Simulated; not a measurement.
# Mn2NdSi2, a composed functional: a self-consistent calculation at fixed positions

Program: an electronic-structure code (development build), plane waves with its own PAW datasets. The cell matches entry 1538707 of the Crystallography Open Database, at 1.029 times its volume per atom.

## Input

Lengths are in Å, energies in eV and positions fractional. Keys for the starting density, mixing and convergence are left out.

```yaml
crystal:
  lattice:
    - [-2.02655757, 2.02655757, 5.32103858]
    - [2.02655757, -2.02655757, 5.32103858]
    - [2.02655757, 2.02655757, -5.32103858]
  atoms:
    - { symbol: Mn, position: [0.75, 0.25, 0.5], spin: 4.5 }
    - { symbol: Mn, position: [0.25, 0.75, 0.5], spin: -4.5 }
    - { symbol: Nd, position: [0.0, 0.0, 0.0], spin: 3.0 }
    - { symbol: Si, position: [0.378, 0.378, 0.0] }
    - { symbol: Si, position: [0.622, 0.622, 0.0] }
kpoints:
  mp_grid: { grid: [5, 5, 6], shift: [0, 0, 0] }
magnetization:
  spin_polarized: true
scf:
  occupations: { method: fermi_dirac }
hamiltonian:
  pseudopotentials: { kind: paw }
  xc:
    exchange: pbe
    correlation: pbe
    exx: [{ coeff: 0.198, omega: 0.885 }, { coeff: 0.14 }]
basis:
  ecutwfc: 420
```

## Result

- Free energy: -16403.9215 eV per cell, -3280.7843 eV per atom (its zero depends on the PAW datasets)
- Energy extrapolated to zero smearing: -16403.8952 eV per cell
- Valence electrons: 52
- k-points at the start of the run: 48
- Spin: collinear
- Total spin moment of the cell: about 3.2 μB

Electrons near each atom are the smooth valence density's integral over a sphere (radii in Å: Mn 1.40, Nd 1.40, Si 1.40). The spheres may overlap, only waves up to 11 Å⁻¹ are summed, and the values aren't ionic charges. The spin moments are the program's own, from other spheres that don't overlap.

| Atom | Electrons | Spin moment, μB |
|---|---|---|
| Mn 1 | 14.52 | 3.56 |
| Mn 2 | 14.53 | -3.52 |
| Nd 3 | 11.48 | 3.07 |
| Si 4 | 3.65 | -0.01 |
| Si 5 | 3.65 | -0.01 |

Long-wave Fourier components of the smooth valence density, as its integral over the cell times exp(-iG·r), in electrons:

| h k l | d, Å | Re | Im |
|---|---|---|---|
| 1 1 -1 | 5.321 | -15.5 | 0.01 |
| 0 1 0 | 3.788 | 5.70 | 0.01 |
| 0 1 -1 | 3.788 | 5.69 | 0.00 |
| 1 0 0 | 3.788 | 5.69 | 0.00 |
| 1 0 -1 | 3.788 | 5.70 | 0.01 |
| 0 0 1 | 2.866 | -12.2 | 0.00 |
| 1 -1 0 | 2.866 | -12.2 | 0.00 |
| 1 2 -2 | 2.669 | 6.56 | 0.01 |
| 1 2 -1 | 2.669 | 6.56 | 0.01 |
| 2 1 -2 | 2.669 | 6.56 | 0.01 |
| 2 1 -1 | 2.669 | 6.56 | 0.01 |
| 2 2 -2 | 2.660 | 23.0 | 0.01 |
| 0 2 -1 | 2.523 | 23.4 | 0.00 |
| 1 1 0 | 2.523 | 23.4 | 0.00 |

This state isn't known to be the ground state. An open f shell has many self-consistent states, and a run often ends in a higher one.
